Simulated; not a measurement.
# C2Rh5Pd, PBEsol with spin-orbit coupling: a self-consistent calculation at fixed positions

Program: an electronic-structure code (development build), plane waves with its own PAW datasets. The cell is a crystal's, with a point defect. It was generated, and needn't be a real material.

## Input

Lengths are in Å, energies in eV and positions fractional. Keys for the starting density, mixing and convergence are left out.

```yaml
crystal:
  lattice:
    - [5.305133, 0.094805, -0.219092]
    - [-2.570463, 4.293615, 0.176474]
    - [-0.174775, 0.06165, 3.951878]
  atoms:
    - { symbol: C, position: [0.339881, 0.701693, 0.231242] }
    - { symbol: C, position: [0.6573, 0.298115, 0.733664] }
    - { symbol: Rh, position: [0.843883, 0.654591, 0.227962], spin: 1, spin_axis: [-0.04418, 0.01558, 0.9989] }
    - { symbol: Pd, position: [0.177909, 0.817067, 0.710282], spin: 1, spin_axis: [-0.04418, 0.01558, 0.9989] }
    - { symbol: Rh, position: [0.337135, 0.144133, 0.235572], spin: 1, spin_axis: [-0.04418, 0.01558, 0.9989] }
    - { symbol: Rh, position: [0.150141, 0.30965, 0.736732], spin: 1, spin_axis: [-0.04418, 0.01558, 0.9989] }
    - { symbol: Rh, position: [0.838675, 0.159467, 0.280774], spin: 1, spin_axis: [-0.04418, 0.01558, 0.9989] }
    - { symbol: Rh, position: [0.687735, 0.847319, 0.761407], spin: 1, spin_axis: [-0.04418, 0.01558, 0.9989] }
kpoints:
  mp_grid: { grid: [4, 4, 5], shift: [0.5, 0.5, 0.0] }
magnetization:
  noncollinear: true
  spin_orbit: true
scf:
  occupations: { method: methfessel_paxton, width: 0.0962 }
hamiltonian:
  pseudopotentials: { kind: paw_fr }
  xc: pbesol
total_charge: 2
basis:
  ecutwfc: 420
```

## Result

- Free energy: -39137.6948 eV per cell, -4892.2119 eV per atom (its zero depends on the PAW datasets)
- Energy extrapolated to zero smearing: -39137.6944 eV per cell
- Valence electrons: 109
- k-points at the start of the run: 80
- Spin: spinor wavefunctions, with every site's spin moment under 0.01 μB

Electrons near each atom are the smooth valence density's integral over a sphere (radii in Å: C 1.06, Rh 1.40, Pd 1.40). The spheres may overlap, only waves up to 11 Å⁻¹ are summed, and the values aren't ionic charges.

| Atom | Electrons |
|---|---|
| C 1 | 3.26 |
| C 2 | 3.24 |
| Rh 3 | 16.56 |
| Pd 4 | 17.80 |
| Rh 5 | 16.55 |
| Rh 6 | 16.64 |
| Rh 7 | 16.77 |
| Rh 8 | 16.63 |

Long-wave Fourier components of the smooth valence density, as its integral over the cell times exp(-iG·r), in electrons:

| h k l | d, Å | Re | Im |
|---|---|---|---|
| 1 0 0 | 4.595 | 13.7 | -0.36 |
| 1 -1 0 | 4.439 | 5.40 | -1.40 |
| 0 1 0 | 4.337 | 14.8 | 0.87 |
| 0 0 1 | 3.940 | -3.05 | 0.88 |
| 1 -1 -1 | 3.087 | 20.1 | -2.82 |
| 1 0 -1 | 3.079 | -16.9 | 1.07 |
| 0 1 1 | 2.966 | -14.9 | 2.08 |
| 1 0 1 | 2.910 | 10.7 | 3.40 |
| 0 1 -1 | 2.869 | 11.1 | 0.84 |
| 1 -1 1 | 2.824 | -12.1 | -0.55 |
| 2 -1 0 | 2.644 | -15.6 | 5.68 |
| 1 1 0 | 2.579 | -13.5 | -1.01 |
| 1 -2 0 | 2.496 | -15.1 | 5.12 |
| 2 0 0 | 2.297 | -25.1 | 1.51 |

This state isn't known to be the ground state.
